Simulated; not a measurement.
# Ca2S2, r2SCAN: a self-consistent calculation at fixed positions

Program: an electronic-structure code (development build), plane waves with its own PAW datasets. The cell is a known structure type with other elements put in, at an estimated volume. It was generated, and needn't be a real material.

## Input

Lengths are in Å, energies in eV and positions fractional. Keys for the starting density, mixing and convergence are left out.

```yaml
crystal:
  lattice:
    - [1.812233, 3.138875, 0.0]
    - [-1.812233, 3.138875, 0.0]
    - [0.0, 0.0, 7.073198]
  atoms:
    - { symbol: Ca, position: [0.0, 0.0, 0.0] }
    - { symbol: Ca, position: [0.0, 0.0, 0.5] }
    - { symbol: S, position: [0.33333, 0.33334, 0.25] }
    - { symbol: S, position: [0.66666, 0.66667, 0.75] }
kpoints:
  mp_grid: { grid: [6, 6, 3], shift: [0.0, 0.0, 0.5] }
magnetization:
  spin_polarized: false
scf:
  occupations: { method: fermi_dirac }
  lower_state_search: "off"
hamiltonian:
  pseudopotentials: { kind: paw }
  xc: r2scan
basis:
  ecutwfc: 500
```

## Result

- Free energy: -5463.7568 eV per cell, -1365.9392 eV per atom (its zero depends on the PAW datasets)
- Energy extrapolated to zero smearing: -5463.7568 eV per cell
- Valence electrons: 32
- k-points at the start of the run: 14
- Spin: not polarised

Electrons near each atom are the smooth valence density's integral over a sphere (radii in Å: Ca 1.40, S 1.32). The spheres may overlap, only waves up to 11 Å⁻¹ are summed, and the values aren't ionic charges.

| Atom | Electrons |
|---|---|
| Ca 1 | 8.59 |
| Ca 2 | 8.59 |
| S 3 | 5.53 |
| S 4 | 5.53 |

Long-wave Fourier components of the smooth valence density, as the integral over the cell of the density times exp(-iG·r), in electrons:

| h k l | d, Å | Re | Im |
|---|---|---|---|
| 0 0 2 | 3.537 | 5.62 | 0.00 |
| 0 1 0 | 3.139 | 8.78 | 0.00 |
| 1 0 0 | 3.139 | 8.78 | 0.00 |
| 1 1 0 | 3.139 | 8.78 | 0.00 |
| 0 1 1 | 2.869 | -4.35 | 0.00 |
| 0 1 -1 | 2.869 | 4.35 | 0.00 |
| 1 0 1 | 2.869 | -4.35 | 0.00 |
| 1 0 -1 | 2.869 | 4.35 | 0.00 |
| 1 1 1 | 2.869 | 4.35 | 0.00 |
| 1 1 -1 | 2.869 | -4.35 | 0.00 |
| 0 1 2 | 2.348 | 10.4 | 0.00 |
| 0 1 -2 | 2.348 | 10.4 | 0.00 |
| 1 0 2 | 2.348 | 10.4 | 0.00 |
| 1 0 -2 | 2.348 | 10.4 | 0.00 |

This state isn't known to be the ground state.
